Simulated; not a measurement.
# O8C4H4, r2SCAN: a self-consistent calculation at fixed positions

Program: an electronic-structure code (development build), plane waves with its own PAW datasets. The cell is a slab in vacuum. It was generated, and needn't be a real material.

## Input

Lengths are in Å, energies in eV and positions fractional. Keys for the starting density, mixing and convergence are left out.

```yaml
crystal:
  lattice:
    - [5.281527, 0.0, 0.0]
    - [-2.4236, 4.734912, 0.0]
    - [0.0, 0.0, 17.682976]
  atoms:
    - { symbol: O, position: [0.182496, 0.311671, 0.124169] }
    - { symbol: O, position: [0.28885, 0.622859, 0.293081] }
    - { symbol: O, position: [0.830569, 0.674714, 0.050534] }
    - { symbol: O, position: [0.668405, 0.286885, 0.223994] }
    - { symbol: O, position: [0.808208, 0.168945, 0.050635] }
    - { symbol: O, position: [0.674509, 0.777564, 0.219657] }
    - { symbol: O, position: [0.184659, 0.798396, 0.126182] }
    - { symbol: O, position: [0.268536, 0.116871, 0.287949] }
    - { symbol: C, position: [0.006129, 0.331837, 0.086668] }
    - { symbol: C, position: [0.480706, 0.569677, 0.258346] }
    - { symbol: C, position: [0.003023, 0.617114, 0.078911] }
    - { symbol: C, position: [0.464824, 0.300724, 0.258003] }
    - { symbol: H, position: [0.821712, 0.999748, 0.05236] }
    - { symbol: H, position: [0.687399, 0.962635, 0.220913] }
    - { symbol: H, position: [0.172189, 0.958741, 0.114102] }
    - { symbol: H, position: [0.298138, 0.935616, 0.294379] }
kpoints:
  mp_grid: { grid: [4, 4, 1], shift: [0.0, 0.5, 0.0] }
magnetization:
  spin_polarized: false
scf:
  occupations: { method: gaussian, width: 0.0399 }
  lower_state_search: "off"
hamiltonian:
  pseudopotentials: { kind: paw }
  xc: r2scan
basis:
  ecutwfc: 500
```

## Result

- Free energy: -5612.0822 eV per cell, -350.7551 eV per atom (its zero depends on the PAW datasets)
- Energy extrapolated to zero smearing: -5612.0822 eV per cell
- Valence electrons: 68
- k-points at the start of the run: 8
- Spin: not polarised

Electrons near each atom are the smooth valence density's integral over a sphere (radii in Å: O 0.95, C 1.06, H 0.66). The spheres may overlap, only waves up to 11 Å⁻¹ are summed, and the values aren't ionic charges.

| Atom | Electrons |
|---|---|
| O 1 | 6.07 |
| O 2 | 5.83 |
| O 3 | 6.05 |
| O 4 | 5.94 |
| O 5 | 6.31 |
| O 6 | 6.10 |
| O 7 | 6.16 |
| O 8 | 6.23 |
| C 9 | 6.26 |
| C 10 | 5.35 |
| C 11 | 5.74 |
| C 12 | 6.18 |
| H 13 | 1.14 |
| H 14 | 1.06 |
| H 15 | 1.23 |
| H 16 | 0.85 |

Long-wave Fourier components of the smooth valence density, as its integral over the cell times exp(-iG·r), in electrons:

| h k l | d, Å | Re | Im |
|---|---|---|---|
| 0 0 1 | 17.683 | 26.7 | -50.0 |
| 0 0 2 | 8.841 | -16.1 | -23.8 |
| 0 0 3 | 5.894 | 1.75 | 0.56 |
| 0 1 0 | 4.735 | -5.25 | -1.05 |
| 1 0 0 | 4.701 | 2.15 | -2.34 |
| 0 1 1 | 4.574 | -3.05 | 3.83 |
| 0 1 -1 | 4.574 | -0.98 | -4.01 |
| 1 0 1 | 4.544 | 6.52 | 12.2 |
| 1 0 -1 | 4.544 | 18.7 | 1.77 |
| 1 -1 0 | 4.522 | 0.23 | -0.29 |
| 0 0 4 | 4.421 | 9.16 | -19.1 |
| 1 -1 1 | 4.381 | -3.74 | -1.55 |
| 1 -1 -1 | 4.381 | -2.56 | 2.57 |
| 0 1 2 | 4.174 | 1.21 | 2.87 |

This state isn't known to be the ground state.
